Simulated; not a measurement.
# Sr2Se2O6, a composed functional: a self-consistent calculation at fixed positions

Program: an electronic-structure code (development build), plane waves with its own PAW datasets. The cell is strained, with displaced atoms. It was generated, and needn't be a real material.

## Input

Lengths are in Å, energies in eV and positions fractional. Keys for the starting density, mixing and convergence are left out.

```yaml
crystal:
  lattice:
    - [6.622505, 0.113959, 0.06339]
    - [0.094961, 5.544933, -0.034314]
    - [-1.303246, -0.049773, 4.426056]
  atoms:
    - { symbol: Sr, position: [0.696478, 0.256148, 0.349611] }
    - { symbol: Sr, position: [0.303769, 0.755116, 0.640149] }
    - { symbol: Se, position: [0.150487, 0.256904, 0.041594] }
    - { symbol: Se, position: [0.846674, 0.745599, 0.949395] }
    - { symbol: O, position: [0.113537, 0.252206, 0.665372] }
    - { symbol: O, position: [0.894001, 0.762024, 0.327262] }
    - { symbol: O, position: [0.328512, 0.489131, 0.171891] }
    - { symbol: O, position: [0.666266, 0.993301, 0.840247] }
    - { symbol: O, position: [0.666576, 0.512553, 0.836522] }
    - { symbol: O, position: [0.334238, 0.019444, 0.185452] }
kpoints:
  mp_grid: { grid: [3, 3, 4], shift: [0.5, 0.5, 0.5] }
magnetization:
  spin_polarized: false
scf:
  occupations: { method: fermi_dirac }
  lower_state_search: "off"
hamiltonian:
  pseudopotentials: { kind: paw }
  xc: { exchange: pbe, correlation: lyp }
basis:
  ecutwfc: 420
```

## Result

- Free energy: -21437.9283 eV per cell, -2143.7928 eV per atom (its zero depends on the PAW datasets)
- Energy extrapolated to zero smearing: -21437.9283 eV per cell
- Valence electrons: 88
- k-points at the start of the run: 18
- Spin: not polarised

Electrons near each atom are the smooth valence density's integral over a sphere (radii in Å: Sr 1.40, Se 1.40, O 0.95). The spheres may overlap, only waves up to 11 Å⁻¹ are summed, and the values aren't ionic charges.

| Atom | Electrons |
|---|---|
| Sr 1 | 7.97 |
| Sr 2 | 7.97 |
| Se 3 | 16.49 |
| Se 4 | 16.47 |
| O 5 | 5.75 |
| O 6 | 5.75 |
| O 7 | 5.71 |
| O 8 | 5.68 |
| O 9 | 5.71 |
| O 10 | 5.69 |

Long-wave Fourier components of the smooth valence density, as the integral over the cell of the density times exp(-iG·r), in electrons:

| h k l | d, Å | Re | Im |
|---|---|---|---|
| 1 0 0 | 6.369 | 8.61 | -0.15 |
| 0 1 0 | 5.542 | -0.68 | -0.40 |
| 0 0 1 | 4.438 | 21.6 | -0.24 |
| 1 1 0 | 4.243 | -17.0 | 0.29 |
| 1 0 -1 | 4.221 | 14.2 | 0.99 |
| 1 -1 0 | 4.121 | 16.0 | 0.02 |
| 0 1 -1 | 3.486 | 6.82 | -0.06 |
| 0 1 1 | 3.443 | -9.15 | -0.59 |
| 1 1 -1 | 3.410 | -28.4 | 1.31 |
| 1 -1 -1 | 3.308 | 26.2 | 0.37 |
| 1 0 1 | 3.249 | -0.53 | 1.46 |
| 2 0 0 | 3.184 | -22.6 | -0.31 |
| 2 0 -1 | 3.005 | -18.2 | -0.91 |
| 1 1 1 | 2.810 | -13.5 | -0.09 |

This state isn't known to be the ground state.
